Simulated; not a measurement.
# Bi2P2O8, BLYP: a self-consistent calculation at fixed positions

Program: an electronic-structure code (development build), plane waves with its own PAW datasets. The cell is a known structure type with other elements put in, at an estimated volume. It was generated, and needn't be a real material.

## Input

Lengths are in Å, energies in eV and positions fractional. Keys for the starting density, mixing and convergence are left out.

```yaml
crystal:
  lattice:
    - [-3.563535, 3.563535, 3.118074]
    - [3.563535, -3.563535, 3.118074]
    - [3.563535, 3.563535, -3.118074]
  atoms:
    - { symbol: Bi, position: [0.875, 0.125, 0.75] }
    - { symbol: Bi, position: [0.125, 0.875, 0.25] }
    - { symbol: P, position: [0.625, 0.375, 0.25] }
    - { symbol: P, position: [0.375, 0.625, 0.75] }
    - { symbol: O, position: [0.2922, 0.2165, 0.0757] }
    - { symbol: O, position: [0.2165, 0.6408, 0.9243] }
    - { symbol: O, position: [0.6408, 0.2165, 0.4243] }
    - { symbol: O, position: [0.2165, 0.2922, 0.5757] }
    - { symbol: O, position: [0.7078, 0.7835, 0.9243] }
    - { symbol: O, position: [0.7835, 0.7078, 0.4243] }
    - { symbol: O, position: [0.3592, 0.7835, 0.5757] }
    - { symbol: O, position: [0.7835, 0.3592, 0.0757] }
kpoints:
  mp_grid: { grid: [4, 4, 4], shift: [0.5, 0.5, 0.5] }
magnetization:
  spin_polarized: false
scf:
  occupations: { method: fermi_dirac, width: 0.138 }
  lower_state_search: "off"
hamiltonian:
  pseudopotentials: { kind: paw }
  xc: blyp
basis:
  ecutwfc: 420
```

## Result

- Free energy: -30927.3763 eV per cell, -2577.2814 eV per atom (its zero depends on the PAW datasets)
- Energy extrapolated to zero smearing: -30927.3763 eV per cell
- Valence electrons: 88
- k-points at the start of the run: 11
- Spin: not polarised

Electrons near each atom are the smooth valence density's integral over a sphere (radii in Å: Bi 1.40, P 1.39, O 0.95). The spheres may overlap, only waves up to 11 Å⁻¹ are summed, and the values aren't ionic charges.

| Atom | Electrons |
|---|---|
| Bi 1 | 12.52 |
| Bi 2 | 12.52 |
| P 3 | 8.77 |
| P 4 | 8.77 |
| O 5 | 5.86 |
| O 6 | 5.86 |
| O 7 | 5.86 |
| O 8 | 5.86 |
| O 9 | 5.86 |
| O 10 | 5.86 |
| O 11 | 5.86 |
| O 12 | 5.86 |

Long-wave Fourier components of the smooth valence density, as its integral over the cell times exp(-iG·r), in electrons:

| h k l | d, Å | Re | Im |
|---|---|---|---|
| 0 1 0 | 4.693 | 6.08 | 0.00 |
| 0 1 -1 | 4.693 | -6.08 | 0.00 |
| 1 0 0 | 4.693 | 6.08 | 0.00 |
| 1 0 -1 | 4.693 | 6.08 | 0.00 |
| 1 -1 1 | 3.563 | -30.5 | 0.00 |
| 1 -1 -1 | 3.563 | 30.5 | 0.00 |
| 0 1 -2 | 2.838 | 1.28 | 0.00 |
| 0 1 1 | 2.838 | -1.28 | 0.00 |
| 1 0 1 | 2.838 | 1.28 | 0.00 |
| 1 0 -2 | 2.838 | 1.28 | 0.00 |
| 1 -2 0 | 2.838 | 1.28 | 0.00 |
| 1 -2 1 | 2.838 | 1.28 | 0.00 |
| 2 -1 0 | 2.838 | 1.28 | 0.00 |
| 2 -1 -1 | 2.838 | -1.28 | 0.00 |

This state isn't known to be the ground state.
